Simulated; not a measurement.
# Cl8Se8, PBE: a self-consistent calculation at fixed positions

Program: an electronic-structure code (development build), plane waves with its own PAW datasets. The cell is a slab in vacuum. It was generated, and needn't be a real material.

## Input

Lengths are in Å, energies in eV and positions fractional. Keys for the starting density, mixing and convergence are left out.

```yaml
crystal:
  lattice:
    - [4.845652, 0.0, 0.0]
    - [2.415048, 8.777625, 0.0]
    - [0.0, 0.0, 26.47152714]
  atoms:
    - { symbol: Cl, position: [0.480709, 0.536978, 0.33350126] }
    - { symbol: Cl, position: [0.009801, 0.463385, 0.60388901] }
    - { symbol: Cl, position: [0.013407, 0.967811, 0.5411144] }
    - { symbol: Cl, position: [0.960543, 0.035825, 0.40047398] }
    - { symbol: Se, position: [0.788139, 0.457768, 0.39094728] }
    - { symbol: Se, position: [0.2317, 0.537824, 0.54675669] }
    - { symbol: Se, position: [0.234945, 0.037619, 0.6007157] }
    - { symbol: Se, position: [0.271908, 0.955859, 0.34225514] }
    - { symbol: Cl, position: [0.581471, 0.76921, 0.46715076] }
    - { symbol: Cl, position: [0.367729, 0.230762, 0.47077474] }
    - { symbol: Cl, position: [0.360881, 0.729979, 0.67199644] }
    - { symbol: Cl, position: [0.584359, 0.260464, 0.67890028] }
    - { symbol: Se, position: [0.899813, 0.64636, 0.41582984] }
    - { symbol: Se, position: [0.538522, 0.350482, 0.52834843] }
    - { symbol: Se, position: [0.547574, 0.852473, 0.61957378] }
    - { symbol: Se, position: [0.392813, 0.145986, 0.32109972] }
kpoints:
  mp_grid: { grid: [4, 2, 1], shift: [0.5, 0.5, 0.0] }
magnetization:
  spin_polarized: false
scf:
  occupations: { method: fermi_dirac }
  lower_state_search: "off"
hamiltonian:
  pseudopotentials: { kind: paw }
  xc: pbe
efield:
  axis: 3
  dipole_correction: true
  amplitude: -0.134
basis:
  ecutwfc: 420
```

## Result

- Free energy: -52386.5226 eV per cell, -3274.1577 eV per atom (its zero depends on the PAW datasets)
- Energy extrapolated to zero smearing: -52386.3474 eV per cell
- Valence electrons: 184
- k-points at the start of the run: 4
- Spin: not polarised

Electrons near each atom are the smooth valence density's integral over a sphere (radii in Å: Cl 1.28, Se 1.40). The spheres may overlap, only waves up to 11 Å⁻¹ are summed, and the values aren't ionic charges.

| Atom | Electrons |
|---|---|
| Cl 1 | 6.28 |
| Cl 2 | 6.29 |
| Cl 3 | 6.29 |
| Cl 4 | 6.22 |
| Se 5 | 15.44 |
| Se 6 | 15.59 |
| Se 7 | 15.51 |
| Se 8 | 15.33 |
| Cl 9 | 6.25 |
| Cl 10 | 6.24 |
| Cl 11 | 6.23 |
| Cl 12 | 5.97 |
| Se 13 | 15.43 |
| Se 14 | 15.47 |
| Se 15 | 15.48 |
| Se 16 | 15.16 |

Long-wave Fourier components of the smooth valence density, as the integral over the cell of the density times exp(-iG·r), in electrons:

| h k l | d, Å | Re | Im |
|---|---|---|---|
| 0 0 1 | 26.471 | -138 | -12.3 |
| 0 0 2 | 13.236 | 38.9 | 7.46 |
| 0 0 3 | 8.824 | 36.9 | 12.7 |
| 0 1 0 | 8.778 | 0.47 | -0.32 |
| 0 1 1 | 8.332 | 0.22 | -0.90 |
| 0 1 -1 | 8.332 | 14.9 | -2.12 |
| 0 1 2 | 7.315 | -18.5 | -6.14 |
| 0 1 -2 | 7.315 | -27.5 | 10.7 |
| 0 0 4 | 6.618 | -48.4 | -29.6 |
| 0 1 3 | 6.223 | 36.4 | 22.9 |
| 0 1 -3 | 6.223 | 21.3 | -13.1 |
| 0 0 5 | 5.294 | 18.5 | 27.8 |
| 0 1 4 | 5.284 | -35.8 | -32.7 |
| 0 1 -4 | 5.284 | 0.73 | -1.78 |

This state isn't known to be the ground state.
